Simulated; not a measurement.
# CaAu2Ge2, PBEsol: a self-consistent calculation at fixed positions

Program: an electronic-structure code (development build), plane waves with its own PAW datasets. The cell is strained, with displaced atoms. It was generated, and needn't be a real material.

## Input

Lengths are in Å, energies in eV and positions fractional. Keys for the starting density, mixing and convergence are left out.

```yaml
crystal:
  lattice:
    - [-0.007932, 4.543672, 0.029061]
    - [4.460598, -0.007932, -0.024371]
    - [2.254473, 2.234315, -5.12966]
  atoms:
    - { symbol: Ca, position: [0.973236, 0.01986, 0.973858] }
    - { symbol: Au, position: [0.804382, 0.273242, 0.473815] }
    - { symbol: Au, position: [0.212342, 0.662572, 0.486626] }
    - { symbol: Ge, position: [0.398763, 0.409238, 0.188794] }
    - { symbol: Ge, position: [0.656692, 0.659141, 0.774644] }
kpoints:
  mp_grid: { grid: [4, 5, 4], shift: [0.5, 0.0, 0.0] }
magnetization:
  spin_polarized: false
scf:
  occupations: { method: methfessel_paxton, width: 0.0122 }
  lower_state_search: "off"
hamiltonian:
  pseudopotentials: { kind: paw }
  xc: pbesol
basis:
  ecutwfc: 420
```

## Result

- Free energy: -36315.8201 eV per cell, -7263.1640 eV per atom (its zero depends on the PAW datasets)
- Energy extrapolated to zero smearing: -36315.8201 eV per cell
- Valence electrons: 76
- k-points at the start of the run: 40
- Spin: not polarised

Electrons near each atom are the smooth valence density's integral over a sphere (radii in Å: Ca 1.40, Au 1.40, Ge 1.40). The spheres may overlap, only waves up to 11 Å⁻¹ are summed, and the values aren't ionic charges.

| Atom | Electrons |
|---|---|
| Ca 1 | 8.39 |
| Au 2 | 17.97 |
| Au 3 | 18.02 |
| Ge 4 | 13.35 |
| Ge 5 | 13.28 |

Long-wave Fourier components of the smooth valence density, as its integral over the cell times exp(-iG·r), in electrons:

| h k l | d, Å | Re | Im |
|---|---|---|---|
| 0 0 1 | 5.131 | -17.5 | -1.93 |
| 1 0 0 | 4.175 | -0.12 | 3.47 |
| 1 0 1 | 4.135 | -20.4 | 2.97 |
| 0 1 1 | 4.107 | -4.20 | 5.03 |
| 0 1 0 | 4.074 | -18.3 | 0.52 |
| 1 -1 0 | 3.188 | 1.73 | 8.74 |
| 1 1 1 | 3.178 | 4.52 | -9.47 |
| 1 0 -1 | 2.750 | 7.27 | -1.42 |
| 0 1 2 | 2.729 | 4.30 | -1.34 |
| 1 -1 -1 | 2.729 | 29.3 | -7.57 |
| 1 0 2 | 2.716 | 12.7 | 3.51 |
| 1 1 0 | 2.703 | 21.5 | 2.92 |
| 0 1 -1 | 2.700 | 21.2 | -3.67 |
| 1 1 2 | 2.700 | 30.8 | 7.25 |

This state isn't known to be the ground state.
